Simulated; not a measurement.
# SbP2O8Ni, a composed functional: a self-consistent calculation at fixed positions

Program: an electronic-structure code (development build), plane waves with its own PAW datasets. The cell is a known structure type with other elements put in, at an estimated volume. It was generated, and needn't be a real material.

## Input

Lengths are in Å, energies in eV and positions fractional. Keys for the starting density, mixing and convergence are left out.

```yaml
crystal:
  lattice:
    - [4.524863, 0.0, 0.0]
    - [-2.262431, 3.91865, 0.0]
    - [0.0, 0.0, 8.652818]
  atoms:
    - { symbol: Sb, position: [0.0, 0.0, 0.5] }
    - { symbol: P, position: [0.33333, 0.66667, 0.6881] }
    - { symbol: P, position: [0.66667, 0.33333, 0.3119] }
    - { symbol: O, position: [0.33333, 0.66667, 0.848] }
    - { symbol: O, position: [0.66667, 0.33333, 0.152] }
    - { symbol: O, position: [0.351, 0.056, 0.3754] }
    - { symbol: O, position: [0.944, 0.295, 0.3754] }
    - { symbol: O, position: [0.705, 0.649, 0.3754] }
    - { symbol: O, position: [0.649, 0.944, 0.6246] }
    - { symbol: O, position: [0.056, 0.705, 0.6246] }
    - { symbol: O, position: [0.295, 0.351, 0.6246] }
    - { symbol: Ni, position: [0.0, 0.0, 0.0] }
kpoints:
  mp_grid: { grid: [5, 5, 2], shift: [0.0, 0.0, 0.0] }
magnetization:
  spin_polarized: false
scf:
  occupations: { method: fermi_dirac }
  lower_state_search: "off"
hamiltonian:
  pseudopotentials: { kind: paw }
  xc:
    exchange: { pbe: { weight: 1.0, kappa: 0.732, mu: 0.15 } }
    correlation: pbesol
basis:
  ecutwfc: 420
```

## Result

- Free energy: -18233.4903 eV per cell, -1519.4575 eV per atom (its zero depends on the PAW datasets)
- Energy extrapolated to zero smearing: -18233.3329 eV per cell
- Valence electrons: 91
- k-points at the start of the run: 10
- Spin: not polarised

Electrons near each atom are the smooth valence density's integral over a sphere (radii in Å: Sb 1.40, P 1.39, O 0.95, Ni 1.38). The spheres may overlap, only waves up to 11 Å⁻¹ are summed, and the values aren't ionic charges.

| Atom | Electrons |
|---|---|
| Sb 1 | 15.47 |
| P 2 | 12.11 |
| P 3 | 12.11 |
| O 4 | 6.00 |
| O 5 | 6.00 |
| O 6 | 6.17 |
| O 7 | 6.17 |
| O 8 | 6.17 |
| O 9 | 6.17 |
| O 10 | 6.17 |
| O 11 | 6.17 |
| Ni 12 | 16.59 |

Long-wave Fourier components of the smooth valence density, as its integral over the cell times exp(-iG·r), in electrons:

| h k l | d, Å | Re | Im |
|---|---|---|---|
| 0 0 1 | 8.653 | -17.7 | 0.00 |
| 0 0 2 | 4.326 | 19.0 | 0.00 |
| 0 1 0 | 3.919 | 18.4 | 0.00 |
| 1 -1 0 | 3.919 | 18.4 | 0.00 |
| 1 0 0 | 3.919 | 18.4 | 0.00 |
| 0 1 1 | 3.570 | -11.8 | 0.00 |
| 0 1 -1 | 3.570 | 16.1 | 0.00 |
| 1 -1 1 | 3.570 | -11.8 | 0.00 |
| 1 -1 -1 | 3.570 | 16.1 | 0.00 |
| 1 0 1 | 3.570 | 16.1 | 0.00 |
| 1 0 -1 | 3.570 | -11.8 | 0.00 |
| 0 1 2 | 2.904 | 23.3 | 0.00 |
| 0 1 -2 | 2.904 | 25.5 | 0.00 |
| 1 0 2 | 2.904 | 25.5 | 0.00 |

This state isn't known to be the ground state.
